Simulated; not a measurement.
# Sn2Ni2Y, PBE: a self-consistent calculation at fixed positions

Program: an electronic-structure code (development build), plane waves with its own PAW datasets. The cell is a known structure type with other elements put in, then strained and with its atoms displaced. It was generated, and needn't be a real material.

## Input

Lengths are in Å, energies in eV and positions fractional. Keys for the starting density, mixing and convergence are left out.

```yaml
crystal:
  lattice:
    - [0.08269, 4.460327, 0.176562]
    - [4.305161, 0.08269, -0.061715]
    - [2.26836, 2.058555, -5.140526]
  atoms:
    - { symbol: Sn, position: [0.41632, 0.373121, 0.248513] }
    - { symbol: Sn, position: [0.65957, 0.628264, 0.733367] }
    - { symbol: Ni, position: [0.750598, 0.210656, 0.500308] }
    - { symbol: Ni, position: [0.258774, 0.728343, 0.483128] }
    - { symbol: "Y", position: [0.024223, 0.054664, 0.996526] }
kpoints:
  mp_grid: { grid: [4, 5, 4], shift: [0.5, 0.5, 0.5] }
magnetization:
  spin_polarized: false
scf:
  occupations: { method: fermi_dirac, width: 0.0283 }
  lower_state_search: "off"
hamiltonian:
  pseudopotentials: { kind: paw }
  xc: pbe
basis:
  ecutwfc: 420
```

## Result

- Free energy: -27577.9801 eV per cell, -5515.5960 eV per atom (its zero depends on the PAW datasets)
- Energy extrapolated to zero smearing: -27577.9763 eV per cell
- Valence electrons: 75
- k-points at the start of the run: 40
- Spin: not polarised

Electrons near each atom are the smooth valence density's integral over a sphere (radii in Å: Sn 1.40, Ni 1.38, Y 1.40). The spheres may overlap, only waves up to 11 Å⁻¹ are summed, and the values aren't ionic charges.

| Atom | Electrons |
|---|---|
| Sn 1 | 12.59 |
| Sn 2 | 12.60 |
| Ni 3 | 17.82 |
| Ni 4 | 17.71 |
| Y 5 | 8.78 |

Long-wave Fourier components of the smooth valence density, as its integral over the cell times exp(-iG·r), in electrons:

| h k l | d, Å | Re | Im |
|---|---|---|---|
| 0 0 1 | 5.184 | -25.4 | -1.58 |
| 1 0 0 | 4.213 | -8.26 | 2.47 |
| 0 1 1 | 4.017 | -7.29 | -2.95 |
| 1 0 1 | 3.971 | -7.03 | 1.46 |
| 0 1 0 | 3.930 | -5.80 | -1.94 |
| 1 1 1 | 3.155 | -5.75 | -11.7 |
| 1 -1 0 | 3.032 | -5.68 | 3.23 |
| 1 0 -1 | 2.843 | 17.7 | -4.30 |
| 1 1 0 | 2.738 | 29.7 | 2.01 |
| 0 1 2 | 2.736 | 14.4 | -0.56 |
| 1 -1 -1 | 2.710 | 29.2 | -6.17 |
| 0 1 -1 | 2.654 | 12.2 | -2.66 |
| 1 1 2 | 2.654 | 27.2 | 5.03 |
| 1 0 2 | 2.627 | 17.6 | -1.72 |

This state isn't known to be the ground state.
